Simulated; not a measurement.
# PSiO4, PBE: a self-consistent calculation at fixed positions

Program: an electronic-structure code (development build), plane waves with its own PAW datasets. The cell is a known structure type with other elements put in, at an estimated volume. It was generated, and needn't be a real material.

## Input

Lengths are in Å, energies in eV and positions fractional. Keys for the starting density, mixing and convergence are left out.

```yaml
crystal:
  lattice:
    - [0.0, 4.530462, 0.0]
    - [4.530462, 0.0, 0.0]
    - [2.265231, 2.265231, -3.472099]
  atoms:
    - { symbol: P, position: [0.0, 0.0, 0.0] }
    - { symbol: Si, position: [0.75, 0.25, 0.5] }
    - { symbol: O, position: [0.391, 0.269, 0.738] }
    - { symbol: O, position: [0.731, 0.129, 0.262] }
    - { symbol: O, position: [0.871, 0.993, 0.738] }
    - { symbol: O, position: [0.007, 0.609, 0.262] }
kpoints:
  mp_grid: { grid: [5, 5, 5], shift: [0.0, 0.0, 0.0] }
magnetization:
  spin_polarized: false
scf:
  occupations: { method: cold, width: 0.0281 }
  lower_state_search: "off"
hamiltonian:
  pseudopotentials: { kind: paw }
  xc: pbe
basis:
  ecutwfc: 420
```

## Result

- Free energy: -3659.5619 eV per cell, -609.9270 eV per atom (its zero depends on the PAW datasets)
- Energy extrapolated to zero smearing: -3659.5617 eV per cell
- Valence electrons: 33
- k-points at the start of the run: 21
- Spin: not polarised

Electrons near each atom are the smooth valence density's integral over a sphere (radii in Å: P 1.39, Si 1.40, O 0.95). The spheres may overlap, only waves up to 11 Å⁻¹ are summed, and the values aren't ionic charges.

| Atom | Electrons |
|---|---|
| P 1 | 8.33 |
| Si 2 | 9.81 |
| O 3 | 6.08 |
| O 4 | 6.08 |
| O 5 | 6.08 |
| O 6 | 6.08 |

Long-wave Fourier components of the smooth valence density, as its integral over the cell times exp(-iG·r), in electrons:

| h k l | d, Å | Re | Im |
|---|---|---|---|
| 0 1 0 | 3.794 | 6.25 | -6.81 |
| 0 1 1 | 3.794 | 6.25 | 6.81 |
| 1 0 0 | 3.794 | 6.25 | 6.81 |
| 1 0 1 | 3.794 | 6.25 | -6.81 |
| 0 0 1 | 3.472 | -0.84 | 0.00 |
| 1 1 1 | 3.204 | -0.16 | 0.00 |
| 1 -1 0 | 3.204 | -0.16 | 0.00 |
| 1 1 0 | 2.354 | 1.22 | 11.4 |
| 1 1 2 | 2.354 | 1.22 | -11.4 |
| 1 -1 1 | 2.354 | 1.22 | 11.4 |
| 1 -1 -1 | 2.354 | 1.22 | -11.4 |
| 0 2 1 | 2.265 | -7.19 | 0.00 |
| 2 0 1 | 2.265 | -7.19 | 0.00 |
| 0 1 2 | 2.061 | -2.58 | 2.72 |

This state isn't known to be the ground state.
